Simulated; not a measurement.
# Co2O2Cl2, a composed functional: a self-consistent calculation at fixed positions

Program: an electronic-structure code (development build), plane waves with its own PAW datasets. The cell is a known structure type with other elements put in, then strained and with its atoms displaced. It was generated, and needn't be a real material.

## Input

Lengths are in Å, energies in eV and positions fractional. Keys for the starting density, mixing and convergence are left out.

```yaml
crystal:
  lattice:
    - [3.855467, -0.045858, -0.019208]
    - [-0.097219, 8.061331, 0.002092]
    - [-0.016903, 0.000868, 3.290261]
  atoms:
    - { symbol: Co, position: [0.99492, 0.100305, 0.504024], spin: 3.0 }
    - { symbol: Co, position: [0.49222, 0.90267, 0.005643], spin: 3.0 }
    - { symbol: O, position: [0.999691, 0.918835, 0.993902] }
    - { symbol: O, position: [0.503688, 0.087174, 0.507521] }
    - { symbol: Cl, position: [0.994356, 0.309358, 0.002915] }
    - { symbol: Cl, position: [0.492165, 0.696654, 0.499272] }
kpoints:
  mp_grid: { grid: [5, 3, 6], shift: [0, 0, 0] }
magnetization:
  spin_polarized: true
scf:
  occupations: { method: fermi_dirac }
hamiltonian:
  pseudopotentials: { kind: paw }
  xc:
    exchange: pbe
    correlation: pbe
    exx: { coeff: 0.331, omega: 0.292 }
basis:
  ecutwfc: 420
```

## Result

- Free energy: -13543.5449 eV per cell, -2257.2575 eV per atom (its zero depends on the PAW datasets)
- Energy extrapolated to zero smearing: -13543.5448 eV per cell
- Valence electrons: 60
- k-points at the start of the run: 46
- Spin: collinear
- Total spin moment of the cell: about 8.0 μB

Electrons near each atom are the smooth valence density's integral over a sphere (radii in Å: Co 1.39, O 0.95, Cl 1.28). The spheres may overlap, only waves up to 11 Å⁻¹ are summed, and the values aren't ionic charges. The spin moments are the program's own, from other spheres that don't overlap.

| Atom | Electrons | Spin moment, μB |
|---|---|---|
| Co 1 | 16.51 | 3.06 |
| Co 2 | 16.51 | 3.06 |
| O 3 | 5.71 | 0.47 |
| O 4 | 5.71 | 0.47 |
| Cl 5 | 6.24 | 0.24 |
| Cl 6 | 6.25 | 0.24 |

Long-wave Fourier components of the smooth valence density, as its integral over the cell times exp(-iG·r), in electrons:

| h k l | d, Å | Re | Im |
|---|---|---|---|
| 0 1 0 | 8.060 | 31.5 | -0.36 |
| 0 2 0 | 4.030 | 6.56 | -0.07 |
| 1 0 0 | 3.854 | 0.02 | -0.16 |
| 1 -1 0 | 3.510 | -1.21 | 18.2 |
| 1 1 0 | 3.445 | 0.81 | -18.1 |
| 0 0 1 | 3.290 | 0.00 | 0.18 |
| 0 1 1 | 3.046 | 0.51 | 12.4 |
| 0 1 -1 | 3.046 | -0.33 | 11.8 |
| 1 -2 0 | 2.819 | -0.82 | 11.0 |
| 1 2 0 | 2.753 | 0.85 | -11.0 |
| 0 3 0 | 2.687 | -1.74 | -0.10 |
| 0 2 1 | 2.549 | 1.49 | 31.6 |
| 0 2 -1 | 2.548 | 0.08 | 31.2 |
| 1 0 -1 | 2.515 | -9.19 | -1.39 |

This state isn't known to be the ground state.
